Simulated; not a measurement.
# Ag5Ba2LaS6, r2SCAN: a self-consistent calculation at fixed positions

Program: an electronic-structure code (development build), plane waves with its own PAW datasets. The cell is strained, with displaced atoms. It was generated, and needn't be a real material.

## Input

Lengths are in Å, energies in eV and positions fractional. Keys for the starting density, mixing and convergence are left out.

```yaml
crystal:
  lattice:
    - [0.035537, 4.17144, -0.010805]
    - [7.073428, -2.02728, -0.064089]
    - [1.070359, 0.036448, -11.285525]
  atoms:
    - { symbol: Ag, position: [0.014337, 0.058103, 0.753957] }
    - { symbol: Ag, position: [0.970285, 0.952714, 0.247084] }
    - { symbol: Ag, position: [0.983417, 0.012742, 0.994838] }
    - { symbol: Ba, position: [0.241238, 0.520863, 0.303417] }
    - { symbol: Ba, position: [0.787832, 0.459473, 0.705047] }
    - { symbol: La, position: [0.500385, 0.004911, 0.488376] }
    - { symbol: S, position: [0.170908, 0.346944, 0.897946] }
    - { symbol: S, position: [0.839664, 0.674879, 0.093601] }
    - { symbol: S, position: [0.114898, 0.272689, 0.544617] }
    - { symbol: S, position: [0.870997, 0.732621, 0.44019] }
    - { symbol: Ag, position: [0.364402, 0.686018, 0.980064] }
    - { symbol: Ag, position: [0.700375, 0.288967, 0.052939] }
    - { symbol: S, position: [0.41834, 0.815496, 0.743436] }
    - { symbol: S, position: [0.597484, 0.168345, 0.262864] }
kpoints:
  mp_grid: { grid: [5, 3, 2], shift: [0.5, 0.0, 0.5] }
magnetization:
  spin_polarized: false
scf:
  occupations: { method: fermi_dirac }
  lower_state_search: "off"
hamiltonian:
  pseudopotentials: { kind: paw }
  xc: r2scan
basis:
  ecutwfc: 500
```

## Result

- Free energy: -61664.7491 eV per cell, -4404.6249 eV per atom (its zero depends on the PAW datasets)
- Energy extrapolated to zero smearing: -61664.7490 eV per cell
- Valence electrons: 162
- k-points at the start of the run: 15
- Spin: not polarised

Electrons near each atom are the smooth valence density's integral over a sphere (radii in Å: Ag 1.40, Ba 1.40, La 1.40, S 1.32). The spheres may overlap, only waves up to 11 Å⁻¹ are summed, and the values aren't ionic charges.

| Atom | Electrons |
|---|---|
| Ag 1 | 18.01 |
| Ag 2 | 18.07 |
| Ag 3 | 18.07 |
| Ba 4 | 7.36 |
| Ba 5 | 7.38 |
| La 6 | 8.16 |
| S 7 | 5.38 |
| S 8 | 5.43 |
| S 9 | 5.42 |
| S 10 | 5.42 |
| Ag 11 | 18.10 |
| Ag 12 | 18.04 |
| S 13 | 5.27 |
| S 14 | 5.45 |

Long-wave Fourier components of the smooth valence density, as the integral over the cell of the density times exp(-iG·r), in electrons:

| h k l | d, Å | Re | Im |
|---|---|---|---|
| 0 0 1 | 11.274 | 37.0 | -3.90 |
| 0 1 0 | 7.052 | 30.7 | -3.92 |
| 0 1 1 | 6.280 | 5.67 | -1.06 |
| 0 1 -1 | 5.717 | -5.22 | 0.39 |
| 0 0 2 | 5.637 | 10.3 | -1.82 |
| 0 1 2 | 4.646 | -24.2 | 4.03 |
| 0 1 -2 | 4.196 | -2.55 | -0.17 |
| 1 0 0 | 4.018 | 28.6 | 6.30 |
| 1 -1 0 | 3.982 | 17.1 | 12.2 |
| 1 0 1 | 3.826 | 14.8 | 5.56 |
| 1 -1 -1 | 3.784 | 13.0 | 5.66 |
| 0 0 3 | 3.758 | 31.5 | -8.14 |
| 1 0 -1 | 3.744 | -5.22 | 1.99 |
| 1 -1 1 | 3.726 | -8.17 | 10.1 |

This state isn't known to be the ground state.
